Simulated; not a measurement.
# Rb4Mn2Na2O8, PBE: a self-consistent calculation at fixed positions

Program: an electronic-structure code (development build), plane waves with its own PAW datasets. The cell matches entry 2206577 of the Crystallography Open Database, at 0.990 times its volume per atom.

## Input

Lengths are in Å, energies in eV and positions fractional. Keys for the starting density, mixing and convergence are left out.

```yaml
crystal:
  lattice:
    - [5.888755, 0.0, 0.0]
    - [0.0, 5.962816, 0.0]
    - [-0.306977, 0.0, 7.91872]
  atoms:
    - { symbol: Rb, position: [0.29985, 0.25, 0.50484] }
    - { symbol: Rb, position: [0.70015, 0.75, 0.49516] }
    - { symbol: Rb, position: [0.85438, 0.25, 0.82005] }
    - { symbol: Rb, position: [0.14562, 0.75, 0.17995] }
    - { symbol: Mn, position: [0.78706, 0.25, 0.25549] }
    - { symbol: Mn, position: [0.21294, 0.75, 0.74451] }
    - { symbol: Na, position: [0.3668, 0.25, 0.0259] }
    - { symbol: Na, position: [0.6332, 0.75, 0.9741] }
    - { symbol: O, position: [0.7983, 0.25, 0.4681] }
    - { symbol: O, position: [0.2017, 0.75, 0.5319] }
    - { symbol: O, position: [0.0524, 0.25, 0.1793] }
    - { symbol: O, position: [0.9476, 0.75, 0.8207] }
    - { symbol: O, position: [0.6402, 0.0223, 0.1813] }
    - { symbol: O, position: [0.3598, 0.5223, 0.8187] }
    - { symbol: O, position: [0.3598, 0.9777, 0.8187] }
    - { symbol: O, position: [0.6402, 0.4777, 0.1813] }
kpoints:
  mp_grid: { grid: [3, 3, 3], shift: [0.0, 0.0, 0.5] }
magnetization:
  spin_polarized: false
scf:
  occupations: { method: fermi_dirac }
  lower_state_search: "off"
hamiltonian:
  pseudopotentials: { kind: paw }
  xc: pbe
basis:
  ecutwfc: 420
```

## Result

- Free energy: -28386.1015 eV per cell, -1774.1313 eV per atom (its zero depends on the PAW datasets)
- Energy extrapolated to zero smearing: -28385.8501 eV per cell
- Valence electrons: 132
- k-points at the start of the run: 10
- Spin: not polarised

Electrons near each atom are the smooth valence density's integral over a sphere (radii in Å: Rb 1.40, Mn 1.40, Na 1.40, O 0.95). The spheres may overlap, only waves up to 11 Å⁻¹ are summed, and the values aren't ionic charges.

| Atom | Electrons |
|---|---|
| Rb 1 | 7.48 |
| Rb 2 | 7.48 |
| Rb 3 | 7.47 |
| Rb 4 | 7.47 |
| Mn 5 | 17.28 |
| Mn 6 | 17.28 |
| Na 7 | 8.47 |
| Na 8 | 8.47 |
| O 9 | 5.67 |
| O 10 | 5.67 |
| O 11 | 5.68 |
| O 12 | 5.68 |
| O 13 | 5.67 |
| O 14 | 5.67 |
| O 15 | 5.67 |
| O 16 | 5.67 |

Long-wave Fourier components of the smooth valence density, as its integral over the cell times exp(-iG·r), in electrons:

| h k l | d, Å | Re | Im |
|---|---|---|---|
| 0 0 1 | 7.919 | 10.1 | 0.00 |
| 1 0 0 | 5.884 | -0.78 | 0.00 |
| 1 0 -1 | 4.813 | -35.9 | 0.00 |
| 0 1 1 | 4.763 | -30.6 | 0.00 |
| 0 1 -1 | 4.763 | 30.6 | 0.00 |
| 1 0 1 | 4.638 | 20.1 | 0.00 |
| 1 1 0 | 4.188 | 19.2 | 0.00 |
| 1 -1 0 | 4.188 | -19.2 | 0.00 |
| 0 0 2 | 3.959 | -15.8 | 0.00 |
| 1 1 -1 | 3.745 | -2.07 | 0.00 |
| 1 -1 -1 | 3.745 | 2.07 | 0.00 |
| 1 1 1 | 3.661 | -13.5 | 0.00 |
| 1 -1 1 | 3.661 | 13.5 | 0.00 |
| 1 0 -2 | 3.345 | -9.72 | 0.00 |

This state isn't known to be the ground state.
